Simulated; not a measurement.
# AuZn, a composed functional: a self-consistent calculation at fixed positions

Program: an electronic-structure code (development build), plane waves with its own PAW datasets. The cell matches entry 1510323 of the Crystallography Open Database, at 1.025 times its volume per atom.

## Input

Lengths are in Å, energies in eV and positions fractional. Keys for the starting density, mixing and convergence are left out.

```yaml
crystal:
  lattice:
    - [3.16600258, 0.0, 0.0]
    - [0.0, 3.16600258, 0.0]
    - [0.0, 0.0, 3.16600258]
  atoms:
    - { symbol: Au, position: [0.0, 0.0, 0.0] }
    - { symbol: Zn, position: [0.5, 0.5, 0.5] }
kpoints:
  mp_grid: { grid: [6, 6, 6], shift: [0.0, 0.0, 0.0] }
magnetization:
  spin_polarized: false
scf:
  occupations: { method: fermi_dirac, width: 0.054 }
  lower_state_search: "off"
hamiltonian:
  pseudopotentials: { kind: paw }
  xc:
    exchange: { pbe: { weight: 1.0, kappa: 1.151, mu: 0.2561 } }
    correlation: lda
basis:
  ecutwfc: 420
```

## Result

- Free energy: -16683.4093 eV per cell, -8341.7046 eV per atom (its zero depends on the PAW datasets)
- Energy extrapolated to zero smearing: -16683.4032 eV per cell
- Valence electrons: 31
- k-points at the start of the run: 20
- Spin: not polarised

Electrons near each atom are the smooth valence density's integral over a sphere (radii in Å: Au 1.40, Zn 1.40). The spheres may overlap, only waves up to 11 Å⁻¹ are summed, and the values aren't ionic charges.

| Atom | Electrons |
|---|---|
| Au 1 | 17.97 |
| Zn 2 | 11.37 |

Long-wave Fourier components of the smooth valence density, as its integral over the cell times exp(-iG·r), in electrons:

| h k l | d, Å | Re | Im |
|---|---|---|---|
| 0 0 1 | 3.166 | 3.62 | 0.00 |
| 0 1 0 | 3.166 | 3.62 | 0.00 |
| 1 0 0 | 3.166 | 3.62 | 0.00 |
| 0 1 1 | 2.239 | 15.4 | 0.00 |
| 0 1 -1 | 2.239 | 15.4 | 0.00 |
| 1 0 1 | 2.239 | 15.4 | 0.00 |
| 1 0 -1 | 2.239 | 15.4 | 0.00 |
| 1 1 0 | 2.239 | 15.4 | 0.00 |
| 1 -1 0 | 2.239 | 15.4 | 0.00 |
| 1 1 1 | 1.828 | 0.05 | 0.00 |
| 1 1 -1 | 1.828 | 0.05 | 0.00 |
| 1 -1 1 | 1.828 | 0.05 | 0.00 |
| 1 -1 -1 | 1.828 | 0.05 | 0.00 |
| 0 0 2 | 1.583 | 9.53 | 0.00 |

This state isn't known to be the ground state.
